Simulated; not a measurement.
# Cu12Sn4, a composed functional: a self-consistent calculation at fixed positions

Program: an electronic-structure code (development build), plane waves with its own PAW datasets. The cell is a slab in vacuum. It was generated, and needn't be a real material.

## Input

Lengths are in Å, energies in eV and positions fractional. Keys for the starting density, mixing and convergence are left out.

```yaml
crystal:
  lattice:
    - [4.811044, 0.0, 0.0]
    - [0.068367, -4.380371, 0.0]
    - [0.0, 0.0, 26.99360085]
  atoms:
    - { symbol: Cu, position: [0.689682, 0.451928, 0.3656949] }
    - { symbol: Cu, position: [0.715404, 0.592387, 0.57831363] }
    - { symbol: Cu, position: [0.34779, 0.048201, 0.48271499] }
    - { symbol: Cu, position: [0.403374, 0.055866, 0.68511056] }
    - { symbol: Sn, position: [0.334599, 0.008207, 0.35887946] }
    - { symbol: Sn, position: [0.361731, 0.002437, 0.57192319] }
    - { symbol: Sn, position: [0.623914, 0.514209, 0.47147825] }
    - { symbol: Sn, position: [0.756195, 0.514223, 0.67532428] }
    - { symbol: Cu, position: [0.843132, 0.034297, 0.41448368] }
    - { symbol: Cu, position: [0.901448, 0.012476, 0.62148019] }
    - { symbol: Cu, position: [0.833293, 0.061867, 0.31488945] }
    - { symbol: Cu, position: [0.839667, 0.038675, 0.5080922] }
    - { symbol: Cu, position: [0.166008, 0.534379, 0.31799869] }
    - { symbol: Cu, position: [0.178815, 0.487437, 0.51211157] }
    - { symbol: Cu, position: [0.179338, 0.421681, 0.42727154] }
    - { symbol: Cu, position: [0.234542, 0.487337, 0.63220036] }
kpoints:
  mp_grid: { grid: [4, 4, 1], shift: [0.0, 0.5, 0.0] }
magnetization:
  spin_polarized: false
scf:
  occupations: { method: fermi_dirac }
  lower_state_search: "off"
hamiltonian:
  pseudopotentials: { kind: paw }
  xc: { exchange: r2scan, correlation: pbe }
efield:
  axis: 3
  dipole_correction: true
  amplitude: -0.073
basis:
  ecutwfc: 500
```

## Result

- Free energy: -103713.5703 eV per cell, -6482.0981 eV per atom (its zero depends on the PAW datasets)
- Energy extrapolated to zero smearing: -103713.4856 eV per cell
- Valence electrons: 284
- k-points at the start of the run: 8
- Spin: not polarised

Electrons near each atom are the smooth valence density's integral over a sphere (radii in Å: Cu 1.40, Sn 1.40). The spheres may overlap, only waves up to 11 Å⁻¹ are summed, and the values aren't ionic charges.

| Atom | Electrons |
|---|---|
| Cu 1 | 18.58 |
| Cu 2 | 18.60 |
| Cu 3 | 19.05 |
| Cu 4 | 18.22 |
| Sn 5 | 12.37 |
| Sn 6 | 12.39 |
| Sn 7 | 12.54 |
| Sn 8 | 12.29 |
| Cu 9 | 18.63 |
| Cu 10 | 18.58 |
| Cu 11 | 18.41 |
| Cu 12 | 18.72 |
| Cu 13 | 18.39 |
| Cu 14 | 18.87 |
| Cu 15 | 18.75 |
| Cu 16 | 18.55 |

Long-wave Fourier components of the smooth valence density, as its integral over the cell times exp(-iG·r), in electrons:

| h k l | d, Å | Re | Im |
|---|---|---|---|
| 0 0 1 | 26.994 | -210 | -7.83 |
| 0 0 2 | 13.497 | 55.4 | 6.80 |
| 0 0 3 | 8.998 | 46.3 | 0.53 |
| 0 0 4 | 6.748 | -36.6 | -2.86 |
| 0 0 5 | 5.399 | -26.9 | -6.03 |
| 1 0 0 | 4.811 | 11.8 | 0.54 |
| 1 0 1 | 4.736 | -3.07 | -17.0 |
| 1 0 -1 | 4.736 | -14.8 | 18.0 |
| 1 0 2 | 4.531 | -2.67 | 6.92 |
| 1 0 -2 | 4.531 | 7.11 | -15.0 |
| 0 0 6 | 4.499 | 55.2 | 18.6 |
| 0 1 0 | 4.380 | 2.00 | -27.4 |
| 0 1 1 | 4.324 | -10.7 | 24.2 |
| 0 1 -1 | 4.324 | 9.18 | 15.4 |

This state isn't known to be the ground state.
